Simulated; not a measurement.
# La2S2Br2, r2SCAN: a self-consistent calculation at fixed positions

Program: an electronic-structure code (development build), plane waves with its own PAW datasets. The cell is a known structure type with other elements put in, at an estimated volume. It was generated, and needn't be a real material.

## Input

Lengths are in Å, energies in eV and positions fractional. Keys for the starting density, mixing and convergence are left out.

```yaml
crystal:
  lattice:
    - [4.353661, 0.0, 0.0]
    - [0.0, 4.353661, 0.0]
    - [0.0, 0.0, 7.729455]
  atoms:
    - { symbol: La, position: [0.0, 0.5, 0.164] }
    - { symbol: La, position: [0.5, 0.0, 0.836] }
    - { symbol: S, position: [0.0, 0.0, 0.0] }
    - { symbol: S, position: [0.5, 0.5, 0.0] }
    - { symbol: Br, position: [0.0, 0.5, 0.635] }
    - { symbol: Br, position: [0.5, 0.0, 0.365] }
kpoints:
  mp_grid: { grid: [4, 4, 3], shift: [0.5, 0.5, 0.0] }
magnetization:
  spin_polarized: false
scf:
  occupations: { method: fermi_dirac, width: 0.0154 }
  lower_state_search: "off"
hamiltonian:
  pseudopotentials: { kind: paw }
  xc: r2scan
basis:
  ecutwfc: 500
```

## Result

- Free energy: -19937.6674 eV per cell, -3322.9446 eV per atom (its zero depends on the PAW datasets)
- Energy extrapolated to zero smearing: -19937.6674 eV per cell
- Valence electrons: 48
- k-points at the start of the run: 6
- Spin: not polarised

Electrons near each atom are the smooth valence density's integral over a sphere (radii in Å: La 1.40, S 1.32, Br 1.40). The spheres may overlap, only waves up to 11 Å⁻¹ are summed, and the values aren't ionic charges.

| Atom | Electrons |
|---|---|
| La 1 | 8.50 |
| La 2 | 8.50 |
| S 3 | 5.90 |
| S 4 | 5.90 |
| Br 5 | 6.11 |
| Br 6 | 6.11 |

Long-wave Fourier components of the smooth valence density, as its integral over the cell times exp(-iG·r), in electrons:

| h k l | d, Å | Re | Im |
|---|---|---|---|
| 0 0 1 | 7.729 | 11.9 | 0.00 |
| 0 0 2 | 3.865 | 1.31 | 0.00 |
| 0 1 1 | 3.793 | 0.00 | 3.38 |
| 0 1 -1 | 3.793 | 0.00 | -3.38 |
| 1 0 1 | 3.793 | 0.00 | -3.38 |
| 1 0 -1 | 3.793 | 0.00 | 3.38 |
| 1 1 0 | 3.079 | -8.70 | 0.00 |
| 1 -1 0 | 3.079 | -8.70 | 0.00 |
| 0 1 2 | 2.890 | 0.00 | 12.1 |
| 0 1 -2 | 2.890 | 0.00 | -12.1 |
| 1 0 2 | 2.890 | 0.00 | -12.1 |
| 1 0 -2 | 2.890 | 0.00 | 12.1 |
| 1 1 1 | 2.860 | 4.68 | 0.00 |
| 1 1 -1 | 2.860 | 4.68 | 0.00 |

This state isn't known to be the ground state.
